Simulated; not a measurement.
# O6NiSr2Mo, r2SCAN: a self-consistent calculation at fixed positions

Program: an electronic-structure code (development build), plane waves with its own PAW datasets. The cell is a slab in vacuum. It was generated, and needn't be a real material.

## Input

Lengths are in Å, energies in eV and positions fractional. Keys for the starting density, mixing and convergence are left out.

```yaml
crystal:
  lattice:
    - [5.515404, 0.0, 0.0]
    - [2.746824, -4.784883, 0.0]
    - [0.0, 0.0, 20.47649293]
  atoms:
    - { symbol: O, position: [0.215611, 0.199831, 0.42088839] }
    - { symbol: O, position: [0.733675, 0.207997, 0.42141697] }
    - { symbol: O, position: [0.56468, 0.528723, 0.52909742] }
    - { symbol: O, position: [0.042791, 0.559047, 0.52637583] }
    - { symbol: O, position: [0.535768, 0.013701, 0.52961141] }
    - { symbol: O, position: [0.227531, 0.706619, 0.42011994] }
    - { symbol: Ni, position: [0.336364, 0.393283, 0.47211775] }
    - { symbol: Sr, position: [0.716714, 0.71849, 0.41511015] }
    - { symbol: Sr, position: [0.039814, 0.043287, 0.53203921] }
    - { symbol: Mo, position: [0.728148, 0.69912, 0.58488985] }
kpoints:
  mp_grid: { grid: [4, 4, 1], shift: [0.5, 0.5, 0.0] }
magnetization:
  spin_polarized: false
scf:
  occupations: { method: fermi_dirac }
  lower_state_search: "off"
hamiltonian:
  pseudopotentials: { kind: paw }
  xc: r2scan
efield:
  axis: 3
  dipole_correction: true
  amplitude: 0.128
basis:
  ecutwfc: 500
```

## Result

- Free energy: -21330.2543 eV per cell, -2133.0254 eV per atom (its zero depends on the PAW datasets)
- Energy extrapolated to zero smearing: -21330.0940 eV per cell
- Valence electrons: 88
- k-points at the start of the run: 8
- Spin: not polarised

Electrons near each atom are the smooth valence density's integral over a sphere (radii in Å: O 0.95, Ni 1.38, Sr 1.40, Mo 1.40). The spheres may overlap, only waves up to 11 Å⁻¹ are summed, and the values aren't ionic charges.

| Atom | Electrons |
|---|---|
| O 1 | 5.50 |
| O 2 | 5.41 |
| O 3 | 5.62 |
| O 4 | 5.74 |
| O 5 | 5.66 |
| O 6 | 5.49 |
| Ni 7 | 18.41 |
| Sr 8 | 7.95 |
| Sr 9 | 8.02 |
| Mo 10 | 12.94 |

Long-wave Fourier components of the smooth valence density, as its integral over the cell times exp(-iG·r), in electrons:

| h k l | d, Å | Re | Im |
|---|---|---|---|
| 0 0 1 | 20.477 | -80.8 | -4.62 |
| 0 0 2 | 10.238 | 61.7 | 7.90 |
| 0 0 3 | 6.825 | -36.9 | -8.68 |
| 0 0 4 | 5.119 | 13.4 | 6.46 |
| 0 1 0 | 4.785 | -13.7 | 2.36 |
| 1 0 0 | 4.783 | -8.06 | -1.35 |
| 1 1 0 | 4.774 | -11.4 | 8.13 |
| 0 1 1 | 4.659 | 7.10 | 0.05 |
| 0 1 -1 | 4.659 | 19.1 | -1.54 |
| 1 0 1 | 4.658 | 0.77 | 3.85 |
| 1 0 -1 | 4.658 | 14.6 | 1.99 |
| 1 1 1 | 4.649 | 14.5 | -12.4 |
| 1 1 -1 | 4.649 | 5.04 | -5.10 |
| 0 1 2 | 4.335 | -0.85 | -5.29 |

This state isn't known to be the ground state.
